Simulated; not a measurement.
# Mg6N2F6, a composed functional: a self-consistent calculation at fixed positions

Program: an electronic-structure code (development build), plane waves with its own PAW datasets. The cell is a slab in vacuum. It was generated, and needn't be a real material.

## Input

Lengths are in Å, energies in eV and positions fractional. Keys for the starting density, mixing and convergence are left out.

```yaml
crystal:
  lattice:
    - [4.187489, 0.0, 0.0]
    - [0.00389, -4.307172, 0.0]
    - [0.0, 0.0, 16.077746]
  atoms:
    - { symbol: Mg, position: [0.007134, 0.44842, 0.061832] }
    - { symbol: Mg, position: [0.068004, 0.505094, 0.330341] }
    - { symbol: Mg, position: [0.528076, 0.494033, 0.186955] }
    - { symbol: Mg, position: [0.564164, 0.46039, 0.4602] }
    - { symbol: Mg, position: [0.487819, 0.057951, 0.058965] }
    - { symbol: Mg, position: [0.576024, 0.980843, 0.320702] }
    - { symbol: "N", position: [0.552539, 0.471793, 0.070333] }
    - { symbol: "N", position: [0.586557, 0.484021, 0.332458] }
    - { symbol: F, position: [0.537654, 0.010018, 0.209737] }
    - { symbol: F, position: [0.618467, 0.954086, 0.461765] }
    - { symbol: F, position: [0.050525, 0.006035, 0.067521] }
    - { symbol: F, position: [0.00732, 0.007733, 0.326424] }
    - { symbol: F, position: [0.024919, 0.483973, 0.196135] }
    - { symbol: F, position: [0.0559, 0.419892, 0.4545] }
kpoints:
  mp_grid: { grid: [4, 4, 1], shift: [0.5, 0.5, 0.0] }
magnetization:
  spin_polarized: false
scf:
  occupations: { method: fermi_dirac, width: 0.0204 }
  lower_state_search: "off"
hamiltonian:
  pseudopotentials: { kind: paw }
  xc: { exchange: { rpbe: 0.31, b88: 0.69 }, correlation: vwn5 }
basis:
  ecutwfc: 420
```

## Result

- Free energy: -17348.0723 eV per cell, -1239.1480 eV per atom (its zero depends on the PAW datasets)
- Energy extrapolated to zero smearing: -17348.0722 eV per cell
- Valence electrons: 112
- k-points at the start of the run: 8
- Spin: not polarised

Electrons near each atom are the smooth valence density's integral over a sphere (radii in Å: Mg 1.40, N 1.02, F 0.96). The spheres may overlap, only waves up to 11 Å⁻¹ are summed, and the values aren't ionic charges.

| Atom | Electrons |
|---|---|
| Mg 1 | 9.65 |
| Mg 2 | 9.56 |
| Mg 3 | 9.66 |
| Mg 4 | 9.20 |
| Mg 5 | 9.84 |
| Mg 6 | 10.21 |
| N 7 | 5.06 |
| N 8 | 5.01 |
| F 9 | 6.81 |
| F 10 | 6.73 |
| F 11 | 6.81 |
| F 12 | 6.82 |
| F 13 | 6.79 |
| F 14 | 6.77 |

Long-wave Fourier components of the smooth valence density, as its integral over the cell times exp(-iG·r), in electrons:

| h k l | d, Å | Re | Im |
|---|---|---|---|
| 0 0 1 | 16.078 | -0.83 | -68.7 |
| 0 0 2 | 8.039 | 5.94 | 0.45 |
| 0 0 3 | 5.359 | 4.92 | -26.9 |
| 0 1 0 | 4.307 | -11.8 | -10.6 |
| 1 0 0 | 4.188 | -9.54 | 8.11 |
| 0 1 1 | 4.160 | 0.25 | 3.38 |
| 0 1 -1 | 4.160 | 8.66 | -10.4 |
| 1 0 1 | 4.052 | 7.90 | -1.16 |
| 1 0 -1 | 4.052 | -1.34 | -12.4 |
| 0 0 4 | 4.019 | 4.85 | -14.2 |
| 0 1 2 | 3.797 | -5.38 | -4.16 |
| 0 1 -2 | 3.797 | 2.20 | -8.51 |
| 1 0 2 | 3.714 | -3.37 | 3.56 |
| 1 0 -2 | 3.714 | 4.46 | -2.57 |

This state isn't known to be the ground state.
